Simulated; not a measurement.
# LaS2Rb, r2SCAN: a self-consistent calculation at fixed positions

Program: an electronic-structure code (development build), plane waves with its own PAW datasets. The cell is a known structure type with other elements put in, then strained and with its atoms displaced. It was generated, and needn't be a real material.

## Input

Lengths are in Å, energies in eV and positions fractional. Keys for the starting density, mixing and convergence are left out.

```yaml
crystal:
  lattice:
    - [2.04209, 3.49395, 0.005592]
    - [-2.366137, 3.681039, 0.044877]
    - [-2.329602, 1.342392, 7.694306]
  atoms:
    - { symbol: La, position: [0.507328, 0.978726, 0.516364] }
    - { symbol: S, position: [0.245473, 0.52156, 0.685147] }
    - { symbol: S, position: [0.76663, 0.482507, 0.318536] }
    - { symbol: Rb, position: [0.019857, 0.9878, 0.000616] }
kpoints:
  mp_grid: { grid: [5, 5, 3], shift: [0.5, 0.0, 0.0] }
magnetization:
  spin_polarized: false
scf:
  occupations: { method: fermi_dirac }
  lower_state_search: "off"
hamiltonian:
  pseudopotentials: { kind: paw }
  xc: r2scan
basis:
  ecutwfc: 500
```

## Result

- Free energy: -11362.6690 eV per cell, -2840.6672 eV per atom (its zero depends on the PAW datasets)
- Energy extrapolated to zero smearing: -11362.6690 eV per cell
- Valence electrons: 32
- k-points at the start of the run: 38
- Spin: not polarised

Electrons near each atom are the smooth valence density's integral over a sphere (radii in Å: La 1.40, S 1.32, Rb 1.40). The spheres may overlap, only waves up to 11 Å⁻¹ are summed, and the values aren't ionic charges.

| Atom | Electrons |
|---|---|
| La 1 | 8.21 |
| S 2 | 5.46 |
| S 3 | 5.38 |
| Rb 4 | 7.47 |

Long-wave Fourier components of the smooth valence density, as its integral over the cell times exp(-iG·r), in electrons:

| h k l | d, Å | Re | Im |
|---|---|---|---|
| 0 0 1 | 7.665 | -5.79 | 0.91 |
| 0 1 1 | 3.859 | 2.05 | 0.16 |
| 0 0 2 | 3.832 | 5.76 | -1.08 |
| 0 1 0 | 3.668 | 3.22 | 1.20 |
| 1 0 0 | 3.559 | 0.41 | -0.42 |
| 1 1 0 | 3.528 | 0.40 | -0.70 |
| 1 0 -1 | 3.449 | 3.49 | -0.15 |
| 1 1 1 | 3.428 | 3.55 | 0.08 |
| 0 1 2 | 3.261 | 13.9 | -0.18 |
| 1 0 1 | 3.045 | 13.2 | -1.40 |
| 1 1 -1 | 3.020 | 13.1 | 0.38 |
| 0 1 -1 | 2.942 | 2.99 | -0.59 |
| 1 0 -2 | 2.849 | 3.63 | -1.09 |
| 1 1 2 | 2.841 | 3.64 | -0.05 |

This state isn't known to be the ground state.
